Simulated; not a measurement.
# Ni2BrP2, r2SCAN: a self-consistent calculation at fixed positions

Program: an electronic-structure code (development build), plane waves with its own PAW datasets. The cell is a known structure type with other elements put in, at an estimated volume. It was generated, and needn't be a real material.

## Input

Lengths are in Å, energies in eV and positions fractional. Keys for the starting density, mixing and convergence are left out.

```yaml
crystal:
  lattice:
    - [0.0, 3.900362, 0.0]
    - [3.900362, 0.0, 0.0]
    - [1.950181, 1.950181, -4.718074]
  atoms:
    - { symbol: Ni, position: [0.75, 0.25, 0.5] }
    - { symbol: Ni, position: [0.25, 0.75, 0.5] }
    - { symbol: Br, position: [0.0, 0.0, 0.0] }
    - { symbol: P, position: [0.376, 0.376, 0.248] }
    - { symbol: P, position: [0.624, 0.624, 0.752] }
kpoints:
  mp_grid: { grid: [5, 5, 4], shift: [0.5, 0.5, 0.5] }
magnetization:
  spin_polarized: false
scf:
  occupations: { method: fermi_dirac }
  lower_state_search: "off"
hamiltonian:
  pseudopotentials: { kind: paw }
  xc: r2scan
basis:
  ecutwfc: 500
```

## Result

- Free energy: -16001.2974 eV per cell, -3200.2595 eV per atom (its zero depends on the PAW datasets)
- Energy extrapolated to zero smearing: -16001.2366 eV per cell
- Valence electrons: 53
- k-points at the start of the run: 30
- Spin: not polarised

Electrons near each atom are the smooth valence density's integral over a sphere (radii in Å: Ni 1.38, Br 1.40, P 1.39). The spheres may overlap, only waves up to 11 Å⁻¹ are summed, and the values aren't ionic charges.

| Atom | Electrons |
|---|---|
| Ni 1 | 17.98 |
| Ni 2 | 17.98 |
| Br 3 | 6.11 |
| P 4 | 4.77 |
| P 5 | 4.77 |

Long-wave Fourier components of the smooth valence density, as its integral over the cell times exp(-iG·r), in electrons:

| h k l | d, Å | Re | Im |
|---|---|---|---|
| 0 0 1 | 4.718 | -26.9 | 0.00 |
| 0 1 0 | 3.605 | 0.37 | 0.00 |
| 0 1 1 | 3.605 | 0.37 | 0.00 |
| 1 0 0 | 3.605 | 0.37 | 0.00 |
| 1 0 1 | 3.605 | 0.37 | 0.00 |
| 1 1 1 | 2.758 | -20.9 | 0.00 |
| 1 -1 0 | 2.758 | -20.9 | 0.00 |
| 0 1 2 | 2.448 | 3.21 | 0.00 |
| 0 1 -1 | 2.448 | 3.21 | 0.00 |
| 1 0 2 | 2.448 | 3.21 | 0.00 |
| 1 0 -1 | 2.448 | 3.21 | 0.00 |
| 1 1 0 | 2.381 | 25.5 | 0.00 |
| 1 1 2 | 2.381 | 25.5 | 0.00 |
| 1 -1 1 | 2.381 | 25.5 | 0.00 |

This state isn't known to be the ground state.
